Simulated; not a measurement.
# Ba2WO6Fe, r2SCAN: a self-consistent calculation at fixed positions

Program: an electronic-structure code (development build), plane waves with its own PAW datasets. The cell matches entry 1533031 of the Crystallography Open Database, at 1.014 times its volume per atom.

## Input

Lengths are in Å, energies in eV and positions fractional. Keys for the starting density, mixing and convergence are left out.

```yaml
crystal:
  lattice:
    - [0.0, 4.086528, 4.086528]
    - [4.086528, 0.0, 4.086528]
    - [4.086528, 4.086528, 0.0]
  atoms:
    - { symbol: Ba, position: [0.25, 0.25, 0.25] }
    - { symbol: Ba, position: [0.75, 0.75, 0.75] }
    - { symbol: W, position: [0.0, 0.0, 0.0] }
    - { symbol: O, position: [0.7682, 0.2318, 0.2318] }
    - { symbol: O, position: [0.2318, 0.7682, 0.2318] }
    - { symbol: O, position: [0.2318, 0.7682, 0.7682] }
    - { symbol: O, position: [0.7682, 0.2318, 0.7682] }
    - { symbol: O, position: [0.2318, 0.2318, 0.7682] }
    - { symbol: O, position: [0.7682, 0.7682, 0.2318] }
    - { symbol: Fe, position: [0.5, 0.5, 0.5] }
kpoints:
  mp_grid: { grid: [4, 4, 4], shift: [0.0, 0.0, 0.0] }
magnetization:
  spin_polarized: false
scf:
  occupations: { method: cold, width: 0.0355 }
  lower_state_search: "off"
hamiltonian:
  pseudopotentials: { kind: paw }
  xc: r2scan
basis:
  ecutwfc: 500
```

## Result

- Free energy: -30232.6974 eV per cell, -3023.2697 eV per atom (its zero depends on the PAW datasets)
- Energy extrapolated to zero smearing: -30232.6974 eV per cell
- Valence electrons: 86
- k-points at the start of the run: 8
- Spin: not polarised

Electrons near each atom are the smooth valence density's integral over a sphere (radii in Å: Ba 1.40, W 1.40, O 0.95, Fe 1.40). The spheres may overlap, only waves up to 11 Å⁻¹ are summed, and the values aren't ionic charges.

| Atom | Electrons |
|---|---|
| Ba 1 | 7.38 |
| Ba 2 | 7.38 |
| W 3 | 13.77 |
| O 4 | 5.77 |
| O 5 | 5.77 |
| O 6 | 5.77 |
| O 7 | 5.77 |
| O 8 | 5.77 |
| O 9 | 5.77 |
| Fe 10 | 15.28 |

Long-wave Fourier components of the smooth valence density, as its integral over the cell times exp(-iG·r), in electrons:

| h k l | d, Å | Re | Im |
|---|---|---|---|
| 0 0 1 | 4.719 | 0.31 | 0.00 |
| 0 1 0 | 4.719 | 0.31 | 0.00 |
| 1 0 0 | 4.719 | 0.31 | 0.00 |
| 1 1 1 | 4.719 | 0.31 | 0.00 |
| 0 1 1 | 4.087 | 22.3 | 0.00 |
| 1 0 1 | 4.087 | 22.3 | 0.00 |
| 1 1 0 | 4.087 | 22.3 | 0.00 |
| 0 1 -1 | 2.890 | 15.9 | 0.00 |
| 1 0 -1 | 2.890 | 15.9 | 0.00 |
| 1 1 2 | 2.890 | 15.9 | 0.00 |
| 1 -1 0 | 2.890 | 15.9 | 0.00 |
| 1 2 1 | 2.890 | 15.9 | 0.00 |
| 2 1 1 | 2.890 | 15.9 | 0.00 |
| 0 1 2 | 2.464 | -5.34 | 0.00 |

This state isn't known to be the ground state.
